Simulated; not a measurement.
# RbSiH4, PBE: a self-consistent calculation at fixed positions

Program: an electronic-structure code (development build), plane waves with its own PAW datasets. The cell is a known structure type with other elements put in, then strained and with its atoms displaced. It was generated, and needn't be a real material.

## Input

Lengths are in Å, energies in eV and positions fractional. Keys for the starting density, mixing and convergence are left out.

```yaml
crystal:
  lattice:
    - [2.758823, 2.639879, -0.011362]
    - [2.754684, -2.635552, 0.007414]
    - [0.002875, 0.014298, -4.002252]
  atoms:
    - { symbol: Rb, position: [0.004222, 0.023844, 0.011239] }
    - { symbol: Si, position: [0.489909, 0.487048, 0.473242] }
    - { symbol: H, position: [0.514757, 0.273728, 0.664941] }
    - { symbol: H, position: [0.49755, 0.709753, 0.673158] }
    - { symbol: H, position: [0.274033, 0.512469, 0.342025] }
    - { symbol: H, position: [0.788687, 0.48433, 0.2838] }
kpoints:
  mp_grid: { grid: [5, 5, 5], shift: [0.0, 0.5, 0.5] }
magnetization:
  spin_polarized: false
scf:
  occupations: { method: fermi_dirac }
  lower_state_search: "off"
hamiltonian:
  pseudopotentials: { kind: paw }
  xc: pbe
basis:
  ecutwfc: 420
```

## Result

- Free energy: -3954.9663 eV per cell, -659.1611 eV per atom (its zero depends on the PAW datasets)
- Energy extrapolated to zero smearing: -3954.9367 eV per cell
- Valence electrons: 17
- k-points at the start of the run: 63
- Spin: not polarised

Electrons near each atom are the smooth valence density's integral over a sphere (radii in Å: Rb 1.40, Si 1.40, H 0.66). The spheres may overlap, only waves up to 11 Å⁻¹ are summed, and the values aren't ionic charges.

| Atom | Electrons |
|---|---|
| Rb 1 | 7.61 |
| Si 2 | 5.62 |
| H 3 | 1.00 |
| H 4 | 0.97 |
| H 5 | 1.10 |
| H 6 | 0.84 |

Long-wave Fourier components of the smooth valence density, as its integral over the cell times exp(-iG·r), in electrons:

| h k l | d, Å | Re | Im |
|---|---|---|---|
| 0 0 1 | 4.002 | 2.20 | -0.78 |
| 1 0 0 | 3.815 | 1.89 | -0.23 |
| 0 1 0 | 3.809 | 1.47 | -0.98 |
| 1 0 1 | 2.770 | 5.33 | -1.30 |
| 0 1 -1 | 2.765 | 5.32 | -1.41 |
| 1 1 0 | 2.757 | 4.91 | -0.46 |
| 0 1 1 | 2.753 | 5.14 | 0.49 |
| 1 0 -1 | 2.753 | 5.29 | 1.65 |
| 1 -1 0 | 2.638 | 4.16 | 0.47 |
| 1 1 1 | 2.272 | 1.89 | -0.75 |
| 1 1 -1 | 2.269 | 1.99 | -0.77 |
| 1 -1 1 | 2.210 | 2.05 | 0.19 |
| 1 -1 -1 | 2.195 | 1.96 | -0.02 |
| 0 0 2 | 2.001 | 0.70 | -0.46 |

This state isn't known to be the ground state.
